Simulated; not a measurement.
# Y2Ge2Be2, r2SCAN: a self-consistent calculation at fixed positions

Program: an electronic-structure code (development build), plane waves with its own PAW datasets. The cell is a known structure type with other elements put in, at an estimated volume, with no exact symmetry. It was generated, and needn't be a real material.

## Input

Lengths are in Å, energies in eV and positions fractional. Keys for the starting density, mixing and convergence are left out.

```yaml
crystal:
  lattice:
    - [3.77675597, 0.01599339, 0.00354433]
    - [1.86776641, -4.75900428, -0.06283555]
    - [-0.00504457, -0.07134845, -5.33487397]
  atoms:
    - { symbol: "Y", position: [0.299888, 0.39982, 0.756915] }
    - { symbol: "Y", position: [0.705471, 0.592537, 0.263617] }
    - { symbol: Ge, position: [0.576106, 0.805709, 0.743738] }
    - { symbol: Ge, position: [0.382312, 0.216984, 0.260521] }
    - { symbol: Be, position: [0.992958, 0.992957, 0.015601] }
    - { symbol: Be, position: [0.006447, 0.002109, 0.482456] }
kpoints:
  mp_grid: { grid: [5, 4, 4], shift: [0.0, 0.5, 0.0] }
magnetization:
  spin_polarized: false
scf:
  occupations: { method: gaussian, width: 0.1373 }
  lower_state_search: "off"
hamiltonian:
  pseudopotentials: { kind: paw }
  xc: r2scan
basis:
  ecutwfc: 500
```

## Result

- Free energy: -16513.3274 eV per cell, -2752.2212 eV per atom (its zero depends on the PAW datasets)
- Energy extrapolated to zero smearing: -16513.3137 eV per cell
- Valence electrons: 54
- k-points at the start of the run: 40
- Spin: not polarised

Electrons near each atom are the smooth valence density's integral over a sphere (radii in Å: Y 1.40, Ge 1.40, Be 1.31). The spheres may overlap, only waves up to 11 Å⁻¹ are summed, and the values aren't ionic charges.

| Atom | Electrons |
|---|---|
| Y 1 | 9.12 |
| Y 2 | 9.19 |
| Ge 3 | 13.33 |
| Ge 4 | 13.41 |
| Be 5 | 1.81 |
| Be 6 | 1.92 |

Long-wave Fourier components of the smooth valence density, as its integral over the cell times exp(-iG·r), in electrons:

| h k l | d, Å | Re | Im |
|---|---|---|---|
| 0 0 1 | 5.333 | -1.65 | -0.27 |
| 0 1 0 | 4.766 | -4.05 | -0.73 |
| 0 1 1 | 3.602 | -13.3 | 1.34 |
| 1 0 0 | 3.521 | -19.2 | -2.22 |
| 0 1 -1 | 3.507 | 13.1 | -1.56 |
| 1 1 0 | 3.501 | -18.4 | -0.99 |
| 1 0 -1 | 2.954 | 1.94 | 1.43 |
| 1 1 1 | 2.938 | 3.22 | 1.11 |
| 1 0 1 | 2.923 | -0.32 | -2.09 |
| 1 1 -1 | 2.916 | -1.60 | 0.10 |
| 0 0 2 | 2.667 | -26.2 | 1.66 |
| 1 -1 0 | 2.442 | 12.2 | 0.87 |
| 1 2 0 | 2.421 | 13.4 | 0.17 |
| 0 2 0 | 2.383 | -11.0 | 2.16 |

This state isn't known to be the ground state.
